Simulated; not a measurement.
# Lu2O8Cr2, r2SCAN: a self-consistent calculation at fixed positions

Program: an electronic-structure code (development build), plane waves with its own PAW datasets. The cell is strained, with displaced atoms. It was generated, and needn't be a real material.

## Input

Lengths are in Å, energies in eV and positions fractional. Keys for the starting density, mixing and convergence are left out.

```yaml
crystal:
  lattice:
    - [-3.509597, 3.440596, 3.030523]
    - [3.503878, -3.535587, 3.131745]
    - [3.511131, 3.537121, -3.13823]
  atoms:
    - { symbol: Lu, position: [0.014588, 0.011138, 0.008078] }
    - { symbol: Lu, position: [0.742807, 0.253246, 0.494638] }
    - { symbol: O, position: [0.52306, 0.33343, 0.174849] }
    - { symbol: O, position: [0.086252, 0.398332, 0.32553] }
    - { symbol: O, position: [0.14871, 0.337308, 0.819792] }
    - { symbol: O, position: [0.07409, 0.759459, 0.682762] }
    - { symbol: O, position: [0.252566, 0.922227, 0.325125] }
    - { symbol: O, position: [0.660175, 0.472281, 0.816388] }
    - { symbol: O, position: [0.599337, 0.924191, 0.676574] }
    - { symbol: O, position: [0.679703, 0.857334, 0.189564] }
    - { symbol: Cr, position: [0.50409, 0.495942, 0.998981] }
    - { symbol: Cr, position: [0.241499, 0.754411, 0.491671] }
kpoints:
  mp_grid: { grid: [4, 4, 4], shift: [0.0, 0.0, 0.5] }
magnetization:
  spin_polarized: false
scf:
  occupations: { method: fermi_dirac, width: 0.1287 }
  lower_state_search: "off"
hamiltonian:
  pseudopotentials: { kind: paw }
  xc: r2scan
basis:
  ecutwfc: 500
```

## Result

- Free energy: -40812.8908 eV per cell, -3401.0742 eV per atom (its zero depends on the PAW datasets)
- Energy extrapolated to zero smearing: -40812.6760 eV per cell
- Valence electrons: 126
- k-points at the start of the run: 32
- Spin: not polarised

Electrons near each atom are the smooth valence density's integral over a sphere (radii in Å: Lu 1.40, O 0.95, Cr 1.40). The spheres may overlap, only waves up to 11 Å⁻¹ are summed, and the values aren't ionic charges.

| Atom | Electrons |
|---|---|
| Lu 1 | 22.84 |
| Lu 2 | 22.93 |
| O 3 | 5.87 |
| O 4 | 5.80 |
| O 5 | 5.80 |
| O 6 | 5.80 |
| O 7 | 5.92 |
| O 8 | 5.85 |
| O 9 | 5.79 |
| O 10 | 5.77 |
| Cr 11 | 17.09 |
| Cr 12 | 16.97 |

Long-wave Fourier components of the smooth valence density, as its integral over the cell times exp(-iG·r), in electrons:

| h k l | d, Å | Re | Im |
|---|---|---|---|
| 0 0 1 | 4.947 | -0.64 | -2.13 |
| 1 -1 0 | 4.945 | -0.77 | -3.32 |
| 0 1 -1 | 4.690 | 6.78 | 6.79 |
| 1 0 -1 | 4.633 | 7.22 | -7.97 |
| 0 1 0 | 4.625 | 7.28 | -9.88 |
| 1 0 0 | 4.548 | 6.56 | 6.15 |
| 1 -1 -1 | 3.507 | 63.5 | 0.53 |
| 1 -1 1 | 3.488 | 64.1 | 0.57 |
| 1 1 -1 | 3.080 | 1.68 | -1.53 |
| 0 1 -2 | 2.818 | 0.41 | -0.54 |
| 1 -2 1 | 2.816 | 1.22 | 1.58 |
| 1 0 -2 | 2.811 | -0.18 | 0.62 |
| 1 -2 0 | 2.807 | 1.22 | 0.78 |
| 2 -1 -1 | 2.779 | -0.73 | 1.23 |

This state isn't known to be the ground state.
